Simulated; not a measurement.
# PbTiO3, HSE06: a self-consistent calculation at fixed positions

Program: an electronic-structure code (development build), plane waves with its own PAW datasets. The cell matches entry 2107528 of the Crystallography Open Database, at 1.019 times its volume per atom.

## Input

Lengths are in Å, energies in eV and positions fractional. Keys for the starting density, mixing and convergence are left out.

```yaml
crystal:
  lattice:
    - [3.97557056, 0.0, 0.0]
    - [0.0, 3.97557056, 0.0]
    - [0.0, 0.0, 4.0417915]
  atoms:
    - { symbol: Pb, position: [0.0, 0.0, 0.0] }
    - { symbol: Ti, position: [0.5, 0.5, 0.523] }
    - { symbol: O, position: [0.5, 0.5, 0.061] }
    - { symbol: O, position: [0.5, 0.0, 0.563] }
    - { symbol: O, position: [0.0, 0.5, 0.563] }
kpoints:
  mp_grid: { grid: [2, 2, 2], shift: [0, 0, 0] }
magnetization:
  spin_polarized: false
scf:
  occupations: { method: fermi_dirac }
hamiltonian:
  pseudopotentials: { kind: paw }
  xc: hse06
basis:
  ecutwfc: 420
```

## Result

The hybrid ran on the mesh above. Its free energy and density were then corrected to a 5×5×5 mesh, by adding the change that a PBE run showed between the two meshes.

- Free energy: -16114.7864 eV per cell, -3222.9573 eV per atom (its zero depends on the PAW datasets)
- Valence electrons: 44
- k-points at the start of the run: 6
- Spin: not polarised

Electrons near each atom are the smooth valence density's integral over a sphere (radii in Å: Pb 1.40, Ti 1.40, O 0.95). The spheres may overlap, only waves up to 11 Å⁻¹ are summed, and the values aren't ionic charges.

| Atom | Electrons |
|---|---|
| Pb 1 | 11.74 |
| Ti 2 | 11.66 |
| O 3 | 5.71 |
| O 4 | 5.72 |
| O 5 | 5.72 |

Long-wave Fourier components of the smooth valence density, as its integral over the cell times exp(-iG·r), in electrons:

| h k l | d, Å | Re | Im |
|---|---|---|---|
| 0 0 1 | 4.042 | -3.82 | 3.26 |
| 0 1 0 | 3.976 | -4.31 | 0.00 |
| 1 0 0 | 3.976 | -4.31 | 0.00 |
| 0 1 1 | 2.834 | 9.66 | 0.66 |
| 0 1 -1 | 2.834 | 9.66 | -0.66 |
| 1 0 1 | 2.834 | 9.66 | 0.66 |
| 1 0 -1 | 2.834 | 9.66 | -0.66 |
| 1 1 0 | 2.811 | 9.31 | 0.00 |
| 1 -1 0 | 2.811 | 9.31 | 0.00 |
| 1 1 1 | 2.308 | 9.99 | -3.40 |
| 1 1 -1 | 2.308 | 9.99 | 3.40 |
| 1 -1 1 | 2.308 | 9.99 | -3.40 |
| 1 -1 -1 | 2.308 | 9.99 | 3.40 |
| 0 0 2 | 2.021 | 15.5 | -7.93 |

This state isn't known to be the ground state.
